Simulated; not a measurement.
# ZnWF6Sr2, a composed functional: a self-consistent calculation at fixed positions

Program: an electronic-structure code (development build), plane waves with its own PAW datasets. The cell is disordered. It was generated, and needn't be a real material.

## Input

Lengths are in Å, energies in eV and positions fractional. Keys for the starting density, mixing and convergence are left out.

```yaml
crystal:
  lattice:
    - [5.386447, 0.259451, 0.004975]
    - [-1.687217, 5.237591, -0.380535]
    - [-0.89203, 0.753574, 4.981997]
  atoms:
    - { symbol: Zn, position: [0.009973, 0.524674, 0.758322] }
    - { symbol: W, position: [0.849571, 0.039475, 0.648593] }
    - { symbol: F, position: [0.451608, 0.426626, 0.358955] }
    - { symbol: F, position: [0.436464, 0.561766, 0.052164] }
    - { symbol: F, position: [0.198721, 0.450223, 0.476938] }
    - { symbol: F, position: [0.43392, 0.811921, 0.493451] }
    - { symbol: F, position: [0.621712, 0.344654, 0.636518] }
    - { symbol: F, position: [0.298723, 0.181955, 0.592723] }
    - { symbol: Sr, position: [0.500606, 0.107333, 0.072589] }
    - { symbol: Sr, position: [0.917964, 0.723608, 0.209145] }
kpoints:
  mp_grid: { grid: [4, 4, 4], shift: [0.5, 0.0, 0.5] }
magnetization:
  spin_polarized: false
scf:
  occupations: { method: cold, width: 0.2943 }
  lower_state_search: "off"
hamiltonian:
  pseudopotentials: { kind: paw }
  xc: { exchange: rpw86, correlation: none }
basis:
  ecutwfc: 420
```

## Result

- Free energy: -25531.1110 eV per cell, -2553.1111 eV per atom (its zero depends on the PAW datasets)
- Energy extrapolated to zero smearing: -25531.0963 eV per cell
- Valence electrons: 88
- k-points at the start of the run: 32
- Spin: not polarised

Electrons near each atom are the smooth valence density's integral over a sphere (radii in Å: Zn 1.40, W 1.40, F 0.96, Sr 1.40). The spheres may overlap, only waves up to 11 Å⁻¹ are summed, and the values aren't ionic charges.

| Atom | Electrons |
|---|---|
| Zn 1 | 11.40 |
| W 2 | 12.07 |
| F 3 | 6.80 |
| F 4 | 6.69 |
| F 5 | 6.79 |
| F 6 | 6.67 |
| F 7 | 6.77 |
| F 8 | 6.78 |
| Sr 9 | 8.08 |
| Sr 10 | 8.14 |

Long-wave Fourier components of the smooth valence density, as its integral over the cell times exp(-iG·r), in electrons:

| h k l | d, Å | Re | Im |
|---|---|---|---|
| 0 1 0 | 5.306 | -11.4 | -5.96 |
| 1 0 0 | 5.157 | -6.56 | -3.07 |
| 0 0 1 | 5.027 | -17.9 | 9.26 |
| 1 -1 0 | 4.254 | 0.58 | 1.98 |
| 1 0 -1 | 3.880 | 5.22 | -7.86 |
| 0 1 1 | 3.819 | 9.32 | 9.55 |
| 1 -1 -1 | 3.590 | -0.26 | 2.90 |
| 0 1 -1 | 3.500 | -9.35 | 5.20 |
| 1 0 1 | 3.372 | -5.01 | 18.0 |
| 1 1 0 | 3.315 | -3.25 | 17.7 |
| 1 -1 1 | 2.987 | -5.51 | -15.8 |
| 1 1 -1 | 2.813 | -2.45 | 2.38 |
| 1 1 1 | 2.724 | 1.46 | -3.25 |
| 0 2 0 | 2.653 | 12.1 | -2.96 |

This state isn't known to be the ground state.
